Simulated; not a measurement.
# CsCuBr3, a composed functional: a self-consistent calculation at fixed positions

Program: an electronic-structure code (development build), plane waves with its own PAW datasets. The cell is a known structure type with other elements put in, then strained and with its atoms displaced. It was generated, and needn't be a real material.

## Input

Lengths are in Å, energies in eV and positions fractional. Keys for the starting density, mixing and convergence are left out.

```yaml
crystal:
  lattice:
    - [5.20768, 0.097048, -0.057973]
    - [0.097048, 5.253286, 0.14619]
    - [-0.057973, 0.14619, 5.236424]
  atoms:
    - { symbol: Cs, position: [0.011189, 0.011591, 0.017522] }
    - { symbol: Cu, position: [0.49752, 0.512073, 0.483445] }
    - { symbol: Br, position: [0.020471, 0.516884, 0.498988] }
    - { symbol: Br, position: [0.503519, 0.020685, 0.509122] }
    - { symbol: Br, position: [0.478255, 0.504158, 0.966779] }
kpoints:
  mp_grid: { grid: [4, 4, 4], shift: [0.5, 0.0, 0.0] }
magnetization:
  spin_polarized: false
scf:
  occupations: { method: fermi_dirac, width: 0.048 }
  lower_state_search: "off"
hamiltonian:
  pseudopotentials: { kind: paw }
  xc: { exchange: rpw86, correlation: pbe }
basis:
  ecutwfc: 420
```

## Result

- Free energy: -20836.8629 eV per cell, -4167.3726 eV per atom (its zero depends on the PAW datasets)
- Energy extrapolated to zero smearing: -20836.8494 eV per cell
- Valence electrons: 49
- k-points at the start of the run: 32
- Spin: not polarised

Electrons near each atom are the smooth valence density's integral over a sphere (radii in Å: Cs 1.40, Cu 1.40, Br 1.40). The spheres may overlap, only waves up to 11 Å⁻¹ are summed, and the values aren't ionic charges.

| Atom | Electrons |
|---|---|
| Cs 1 | 6.67 |
| Cu 2 | 18.23 |
| Br 3 | 6.07 |
| Br 4 | 6.07 |
| Br 5 | 6.07 |

Long-wave Fourier components of the smooth valence density, as its integral over the cell times exp(-iG·r), in electrons:

| h k l | d, Å | Re | Im |
|---|---|---|---|
| 0 1 0 | 5.244 | -16.3 | 0.86 |
| 0 0 1 | 5.229 | -16.3 | -1.07 |
| 1 0 0 | 5.204 | -16.3 | -1.96 |
| 0 1 1 | 3.812 | 16.1 | -0.73 |
| 1 1 0 | 3.766 | 16.1 | 0.43 |
| 1 0 -1 | 3.733 | 16.0 | -0.25 |
| 1 0 1 | 3.646 | 15.9 | -0.02 |
| 1 -1 0 | 3.626 | 15.7 | 1.72 |
| 0 1 -1 | 3.603 | 15.6 | -1.88 |
| 1 1 1 | 3.090 | -2.84 | -1.80 |
| 1 -1 -1 | 3.060 | -2.68 | 0.78 |
| 1 1 -1 | 3.023 | -2.75 | 1.00 |
| 1 -1 1 | 2.905 | -3.38 | -2.00 |
| 0 2 0 | 2.622 | 21.8 | -3.47 |

This state isn't known to be the ground state.
